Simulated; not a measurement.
# W4O8Br2Er2Be, PBE: a self-consistent calculation at fixed positions

Program: an electronic-structure code (development build), plane waves with its own PAW datasets. The cell is a crystal's, with a point defect. It was generated, and needn't be a real material.

## Input

Lengths are in Å, energies in eV and positions fractional. Keys for the starting density, mixing and convergence are left out.

```yaml
crystal:
  lattice:
    - [7.360807, 0.051387, -0.018229]
    - [0.025693, 3.548607, -0.052894]
    - [3.658815, -0.099587, 8.440755]
  atoms:
    - { symbol: W, position: [0.386651, 0.488052, 0.741825] }
    - { symbol: W, position: [0.869571, 0.5013, 0.738608] }
    - { symbol: W, position: [0.135083, 0.532716, 0.267262] }
    - { symbol: W, position: [0.627174, 0.49112, 0.281702] }
    - { symbol: O, position: [0.363297, 0.945926, 0.846503] }
    - { symbol: O, position: [0.849414, 0.982956, 0.833065] }
    - { symbol: O, position: [0.058324, 0.497639, 0.876755] }
    - { symbol: O, position: [0.577219, 0.484101, 0.833989] }
    - { symbol: O, position: [0.163936, 0.97305, 0.154438] }
    - { symbol: O, position: [0.690428, 0.038232, 0.13729] }
    - { symbol: O, position: [0.411959, 0.543502, 0.151012] }
    - { symbol: O, position: [0.940868, 0.504435, 0.128422] }
    - { symbol: Br, position: [0.248017, 0.977116, 0.505426] }
    - { symbol: Br, position: [0.778845, 0.009691, 0.501766] }
    - { symbol: Er, position: [0.995074, 0.986747, 0.018613] }
    - { symbol: Er, position: [0.509316, 0.007239, 0.987817] }
    - { symbol: Be, position: [0.01801, 0.861231, 0.463337] }
kpoints:
  mp_grid: { grid: [3, 5, 2], shift: [0.5, 0.0, 0.0] }
magnetization:
  spin_polarized: false
scf:
  occupations: { method: cold, width: 0.0228 }
  lower_state_search: "off"
hamiltonian:
  pseudopotentials: { kind: paw }
  xc: pbe
total_charge: -2
basis:
  ecutwfc: 420
```

## Result

- Free energy: -75870.8403 eV per cell, -4462.9906 eV per atom (its zero depends on the PAW datasets)
- Energy extrapolated to zero smearing: -75870.8404 eV per cell
- Valence electrons: 166
- k-points at the start of the run: 16
- Spin: not polarised

Electrons near each atom are the smooth valence density's integral over a sphere (radii in Å: W 1.40, O 0.95, Br 1.40, Er 1.40, Be 1.31). The spheres may overlap, only waves up to 11 Å⁻¹ are summed, and the values aren't ionic charges.

| Atom | Electrons |
|---|---|
| W 1 | 12.97 |
| W 2 | 12.93 |
| W 3 | 13.20 |
| W 4 | 12.36 |
| O 5 | 5.94 |
| O 6 | 5.88 |
| O 7 | 5.78 |
| O 8 | 5.95 |
| O 9 | 5.90 |
| O 10 | 5.81 |
| O 11 | 5.83 |
| O 12 | 5.87 |
| Br 13 | 6.29 |
| Br 14 | 6.44 |
| Er 15 | 21.13 |
| Er 16 | 20.76 |
| Be 17 | 4.07 |

Long-wave Fourier components of the smooth valence density, as its integral over the cell times exp(-iG·r), in electrons:

| h k l | d, Å | Re | Im |
|---|---|---|---|
| 0 0 1 | 8.447 | 49.0 | 0.05 |
| 1 0 0 | 6.759 | 2.67 | 2.45 |
| 1 0 1 | 6.736 | -3.69 | -5.10 |
| 1 0 -1 | 4.483 | 3.46 | 6.73 |
| 1 0 2 | 4.462 | 3.88 | -7.67 |
| 0 0 2 | 4.223 | -5.09 | 1.24 |
| 2 0 1 | 3.680 | 4.73 | 4.93 |
| 0 1 0 | 3.547 | 5.31 | 5.17 |
| 2 0 0 | 3.380 | 29.1 | 2.06 |
| 2 0 2 | 3.368 | 31.9 | 0.88 |
| 0 1 -1 | 3.306 | 24.4 | 1.75 |
| 0 1 1 | 3.236 | 27.7 | 0.06 |
| 1 1 0 | 3.174 | 6.82 | 5.65 |
| 1 1 1 | 3.140 | 0.65 | -2.28 |

This state isn't known to be the ground state.
